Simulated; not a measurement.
# Ag3Ca3As3, a composed functional: a self-consistent calculation at fixed positions

Program: an electronic-structure code (development build), plane waves with its own PAW datasets. The cell matches entry 7209305 of the Crystallography Open Database, at 1.015 times its volume per atom.

## Input

Lengths are in Å, energies in eV and positions fractional. Keys for the starting density, mixing and convergence are left out.

```yaml
crystal:
  lattice:
    - [7.239832, 0.0, 0.0]
    - [-3.619916, 6.269882, 0.0]
    - [0.0, 0.0, 4.291239]
  atoms:
    - { symbol: Ag, position: [0.2492, 0.0, 0.0] }
    - { symbol: Ag, position: [0.7508, 0.7508, 0.0] }
    - { symbol: Ag, position: [0.0, 0.2492, 0.0] }
    - { symbol: Ca, position: [0.5854, 0.0, 0.5] }
    - { symbol: Ca, position: [0.4146, 0.4146, 0.5] }
    - { symbol: Ca, position: [0.0, 0.5854, 0.5] }
    - { symbol: As, position: [0.3333, 0.6667, 0.0] }
    - { symbol: As, position: [0.6667, 0.3333, 0.0] }
    - { symbol: As, position: [0.0, 0.0, 0.5] }
kpoints:
  mp_grid: { grid: [2, 2, 3], shift: [0, 0, 0] }
magnetization:
  spin_polarized: false
scf:
  occupations: { method: gaussian, width: 0.0467 }
hamiltonian:
  pseudopotentials: { kind: paw }
  xc:
    exchange: pbe
    correlation: pbe
    exx: { coeff: 0.211, omega: 0.329 }
basis:
  ecutwfc: 420
```

## Result

The hybrid ran on the mesh above. Its free energy and density were then corrected to a 3×3×4 mesh, by adding the change that a PBE run showed between the two meshes.

- Free energy: -42811.0153 eV per cell, -4756.7795 eV per atom (its zero depends on the PAW datasets)
- Valence electrons: 132
- k-points at the start of the run: 6
- Spin: not polarised

Electrons near each atom are the smooth valence density's integral over a sphere (radii in Å: Ag 1.40, Ca 1.40, As 1.40). The spheres may overlap, only waves up to 11 Å⁻¹ are summed, and the values aren't ionic charges.

| Atom | Electrons |
|---|---|
| Ag 1 | 18.08 |
| Ag 2 | 18.08 |
| Ag 3 | 18.08 |
| Ca 4 | 8.44 |
| Ca 5 | 8.44 |
| Ca 6 | 8.44 |
| As 7 | 14.15 |
| As 8 | 14.15 |
| As 9 | 14.10 |

Long-wave Fourier components of the smooth valence density, as its integral over the cell times exp(-iG·r), in electrons:

| h k l | d, Å | Re | Im |
|---|---|---|---|
| 0 1 0 | 6.270 | 11.3 | 0.00 |
| 1 0 0 | 6.270 | 11.3 | 0.00 |
| 1 -1 0 | 6.270 | 11.2 | 0.00 |
| 0 0 1 | 4.291 | 37.0 | 0.00 |
| 1 1 0 | 3.620 | 11.9 | -16.1 |
| 2 -1 0 | 3.620 | 11.9 | 16.1 |
| 1 -2 0 | 3.620 | 11.9 | -16.1 |
| 0 1 1 | 3.541 | -3.60 | 0.00 |
| 0 1 -1 | 3.541 | -3.60 | 0.00 |
| 1 0 1 | 3.541 | -3.60 | 0.00 |
| 1 0 -1 | 3.541 | -3.60 | 0.00 |
| 1 -1 1 | 3.541 | -3.61 | 0.00 |
| 1 -1 -1 | 3.541 | -3.61 | 0.00 |
| 0 2 0 | 3.135 | -1.85 | 0.00 |

This state isn't known to be the ground state.
